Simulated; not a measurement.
# Hg4Ce2S6, LDA: a self-consistent calculation at fixed positions

Program: an electronic-structure code (development build), plane waves with its own PAW datasets. The cell is a known structure type with other elements put in, then strained and with its atoms displaced. It was generated, and needn't be a real material.

## Input

Lengths are in Å, energies in eV and positions fractional. Keys for the starting density, mixing and convergence are left out.

```yaml
crystal:
  lattice:
    - [7.791338, 0.10398, -0.031417]
    - [0.049457, 3.735911, -0.016197]
    - [-1.356367, -0.06139, 10.669632]
  atoms:
    - { symbol: Hg, position: [0.060676, 0.241484, 0.676995] }
    - { symbol: Hg, position: [0.938259, 0.771294, 0.3565] }
    - { symbol: Hg, position: [0.7352, 0.243381, 0.012615] }
    - { symbol: Hg, position: [0.250084, 0.83758, 0.013095] }
    - { symbol: Ce, position: [0.431827, 0.22901, 0.349311] }
    - { symbol: Ce, position: [0.576478, 0.751641, 0.658608] }
    - { symbol: S, position: [0.128347, 0.229714, 0.206933] }
    - { symbol: S, position: [0.854385, 0.761674, 0.774017] }
    - { symbol: S, position: [0.435358, 0.202224, 0.819338] }
    - { symbol: S, position: [0.531372, 0.690456, 0.227857] }
    - { symbol: S, position: [0.709914, 0.202506, 0.522819] }
    - { symbol: S, position: [0.337493, 0.66417, 0.500405] }
kpoints:
  mp_grid: { grid: [3, 5, 2], shift: [0.0, 0.5, 0.0] }
magnetization:
  spin_polarized: false
scf:
  occupations: { method: fermi_dirac }
  lower_state_search: "off"
hamiltonian:
  pseudopotentials: { kind: paw }
  xc: lda
basis:
  ecutwfc: 420
```

## Result

- Free energy: -72106.6077 eV per cell, -6008.8840 eV per atom (its zero depends on the PAW datasets)
- Energy extrapolated to zero smearing: -72106.5052 eV per cell
- Valence electrons: 140
- k-points at the start of the run: 16
- Spin: not polarised

Electrons near each atom are the smooth valence density's integral over a sphere (radii in Å: Hg 1.40, Ce 1.40, S 1.32). The spheres may overlap, only waves up to 11 Å⁻¹ are summed, and the values aren't ionic charges.

| Atom | Electrons |
|---|---|
| Hg 1 | 18.41 |
| Hg 2 | 18.40 |
| Hg 3 | 18.40 |
| Hg 4 | 18.38 |
| Ce 5 | 9.72 |
| Ce 6 | 9.73 |
| S 7 | 5.10 |
| S 8 | 5.32 |
| S 9 | 5.12 |
| S 10 | 5.44 |
| S 11 | 5.39 |
| S 12 | 5.56 |

Long-wave Fourier components of the smooth valence density, as its integral over the cell times exp(-iG·r), in electrons:

| h k l | d, Å | Re | Im |
|---|---|---|---|
| 0 0 1 | 10.664 | -0.20 | -0.16 |
| 1 0 0 | 7.723 | 6.96 | 0.51 |
| 1 0 -1 | 6.681 | -5.81 | -5.20 |
| 1 0 1 | 5.902 | -7.86 | -0.79 |
| 0 0 2 | 5.332 | 6.27 | -2.17 |
| 1 0 -2 | 4.681 | -6.36 | 1.72 |
| 1 0 2 | 4.143 | -14.9 | 2.03 |
| 2 0 0 | 3.862 | -0.17 | -0.32 |
| 2 0 -1 | 3.792 | -53.4 | -6.47 |
| 0 1 0 | 3.735 | 11.4 | -2.45 |
| 0 0 3 | 3.555 | 50.7 | -13.4 |
| 0 1 -1 | 3.534 | -6.68 | -5.49 |
| 0 1 1 | 3.516 | 20.9 | -5.21 |
| 2 0 1 | 3.489 | -22.6 | -4.32 |

This state isn't known to be the ground state.
